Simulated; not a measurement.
# Si4Co4Lu4, a composed functional +U: a self-consistent calculation at fixed positions

Program: an electronic-structure code (development build), plane waves with its own PAW datasets. The cell is a known structure type with other elements put in, at an estimated volume. It was generated, and needn't be a real material.

## Input

Lengths are in Å, energies in eV and positions fractional. Keys for the starting density, mixing and convergence are left out.

```yaml
crystal:
  lattice:
    - [6.608468, 0.0, 0.0]
    - [0.0, 4.136179, 0.0]
    - [0.0, 0.0, 7.351136]
  atoms:
    - { symbol: Si, position: [0.788, 0.25, 0.607] }
    - { symbol: Si, position: [0.712, 0.75, 0.107] }
    - { symbol: Si, position: [0.288, 0.25, 0.893] }
    - { symbol: Si, position: [0.212, 0.75, 0.393] }
    - { symbol: Co, position: [0.155, 0.25, 0.561] }
    - { symbol: Co, position: [0.345, 0.75, 0.061] }
    - { symbol: Co, position: [0.655, 0.25, 0.939] }
    - { symbol: Co, position: [0.845, 0.75, 0.439] }
    - { symbol: Lu, position: [0.506, 0.25, 0.301] }
    - { symbol: Lu, position: [0.994, 0.75, 0.801] }
    - { symbol: Lu, position: [0.006, 0.25, 0.199] }
    - { symbol: Lu, position: [0.494, 0.75, 0.699] }
kpoints:
  mp_grid: { grid: [3, 4, 3], shift: [0.5, 0.0, 0.5] }
magnetization:
  spin_polarized: false
scf:
  occupations: { method: methfessel_paxton, width: 0.0129 }
  lower_state_search: "off"
hamiltonian:
  pseudopotentials: { kind: paw }
  xc:
    exchange: { pbe: { weight: 1.0, kappa: 0.792, mu: 0.121 } }
    correlation: pbe
  hubbard:
    projectors: all-electron-ortho-atomic
    sites: [{ species: Lu, l: f, u_eff: 5.6 }]
basis:
  ecutwfc: 420
```

## Result

- Free energy: -81207.9680 eV per cell, -6767.3307 eV per atom (its zero depends on the PAW datasets)
- Energy extrapolated to zero smearing: -81207.9680 eV per cell
- Valence electrons: 184
- k-points at the start of the run: 12
- Spin: not polarised

Electrons near each atom are the smooth valence density's integral over a sphere (radii in Å: Si 1.40, Co 1.39, Lu 1.40). The spheres may overlap, only waves up to 11 Å⁻¹ are summed, and the values aren't ionic charges.

| Atom | Electrons |
|---|---|
| Si 1 | 3.53 |
| Si 2 | 3.53 |
| Si 3 | 3.53 |
| Si 4 | 3.53 |
| Co 5 | 16.79 |
| Co 6 | 16.79 |
| Co 7 | 16.79 |
| Co 8 | 16.79 |
| Lu 9 | 22.97 |
| Lu 10 | 22.97 |
| Lu 11 | 22.97 |
| Lu 12 | 22.97 |

Eigenvalues of the Hubbard occupation matrices (for one spin):

- Lu 9 4f: 1.00 1.00 1.00 1.00 1.00 1.00 1.00
- Lu 10 4f: 1.00 1.00 1.00 1.00 1.00 1.00 1.00
- Lu 11 4f: 1.00 1.00 1.00 1.00 1.00 1.00 1.00
- Lu 12 4f: 1.00 1.00 1.00 1.00 1.00 1.00 1.00

Long-wave Fourier components of the smooth valence density, as its integral over the cell times exp(-iG·r), in electrons:

| h k l | d, Å | Re | Im |
|---|---|---|---|
| 1 0 1 | 4.915 | -6.57 | 0.00 |
| 1 0 -1 | 4.915 | -6.57 | 0.00 |
| 0 0 2 | 3.676 | -19.9 | 0.00 |
| 0 1 1 | 3.605 | -47.2 | 0.00 |
| 0 1 -1 | 3.605 | 47.2 | 0.00 |
| 2 0 0 | 3.304 | 47.8 | 0.00 |
| 1 0 2 | 3.212 | -26.6 | 0.00 |
| 1 0 -2 | 3.212 | 26.6 | 0.00 |
| 1 1 1 | 3.165 | 35.2 | 0.00 |
| 1 1 -1 | 3.165 | 35.2 | 0.00 |
| 1 -1 1 | 3.165 | -35.2 | 0.00 |
| 1 -1 -1 | 3.165 | -35.2 | 0.00 |
| 2 0 1 | 3.014 | 11.4 | 0.00 |
| 2 0 -1 | 3.014 | -11.4 | 0.00 |

This state isn't known to be the ground state.
